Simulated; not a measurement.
# Ti8Bi4, r2SCAN: a self-consistent calculation at fixed positions

Program: an electronic-structure code (development build), plane waves with its own PAW datasets. The cell is a known structure type with other elements put in, at an estimated volume. It was generated, and needn't be a real material.

## Input

Lengths are in Å, energies in eV and positions fractional. Keys for the starting density, mixing and convergence are left out.

```yaml
crystal:
  lattice:
    - [5.690499, 0.0, 0.0]
    - [-2.845249, 4.928122, 0.0]
    - [0.0, 0.0, 9.315086]
  atoms:
    - { symbol: Ti, position: [0.833, 0.666, 0.25] }
    - { symbol: Ti, position: [0.167, 0.833, 0.75] }
    - { symbol: Ti, position: [0.334, 0.167, 0.25] }
    - { symbol: Ti, position: [0.167, 0.334, 0.75] }
    - { symbol: Ti, position: [0.833, 0.167, 0.25] }
    - { symbol: Ti, position: [0.666, 0.833, 0.75] }
    - { symbol: Bi, position: [0.3333, 0.6667, 0.063] }
    - { symbol: Bi, position: [0.6666, 0.3333, 0.563] }
    - { symbol: Bi, position: [0.3333, 0.6667, 0.437] }
    - { symbol: Bi, position: [0.6667, 0.3334, 0.937] }
    - { symbol: Ti, position: [0.0, 0.0, 0.0] }
    - { symbol: Ti, position: [0.0, 0.0, 0.5] }
kpoints:
  mp_grid: { grid: [4, 4, 2], shift: [0.0, 0.0, 0.5] }
magnetization:
  spin_polarized: false
scf:
  occupations: { method: fermi_dirac, width: 0.029 }
  lower_state_search: "off"
hamiltonian:
  pseudopotentials: { kind: paw }
  xc: r2scan
basis:
  ecutwfc: 500
```

## Result

- Free energy: -69677.3400 eV per cell, -5806.4450 eV per atom (its zero depends on the PAW datasets)
- Energy extrapolated to zero smearing: -69677.3117 eV per cell
- Valence electrons: 156
- k-points at the start of the run: 10
- Spin: not polarised

Electrons near each atom are the smooth valence density's integral over a sphere (radii in Å: Ti 1.40, Bi 1.40). The spheres may overlap, only waves up to 11 Å⁻¹ are summed, and the values aren't ionic charges.

| Atom | Electrons |
|---|---|
| Ti 1 | 10.81 |
| Ti 2 | 10.81 |
| Ti 3 | 10.81 |
| Ti 4 | 10.81 |
| Ti 5 | 10.81 |
| Ti 6 | 10.81 |
| Bi 7 | 12.87 |
| Bi 8 | 12.87 |
| Bi 9 | 12.87 |
| Bi 10 | 12.87 |
| Ti 11 | 10.83 |
| Ti 12 | 10.83 |

Long-wave Fourier components of the smooth valence density, as the integral over the cell of the density times exp(-iG·r), in electrons:

| h k l | d, Å | Re | Im |
|---|---|---|---|
| 1 0 0 | 4.928 | 6.17 | 0.00 |
| 0 1 0 | 4.928 | 6.17 | 0.00 |
| 1 -1 0 | 4.928 | 6.16 | -0.01 |
| 0 0 2 | 4.657 | -6.70 | 0.00 |
| 1 0 1 | 4.356 | 1.71 | 0.00 |
| 1 0 -1 | 4.356 | -1.70 | 0.01 |
| 0 1 1 | 4.356 | -1.71 | 0.00 |
| 0 1 -1 | 4.356 | 1.70 | 0.01 |
| 1 -1 1 | 4.356 | -1.70 | 0.00 |
| 1 -1 -1 | 4.356 | 1.70 | 0.00 |
| 1 0 2 | 3.385 | -4.64 | 0.00 |
| 1 0 -2 | 3.385 | -4.64 | -0.01 |
| 0 1 2 | 3.385 | -4.64 | 0.00 |
| 0 1 -2 | 3.385 | -4.64 | 0.01 |

This state isn't known to be the ground state.
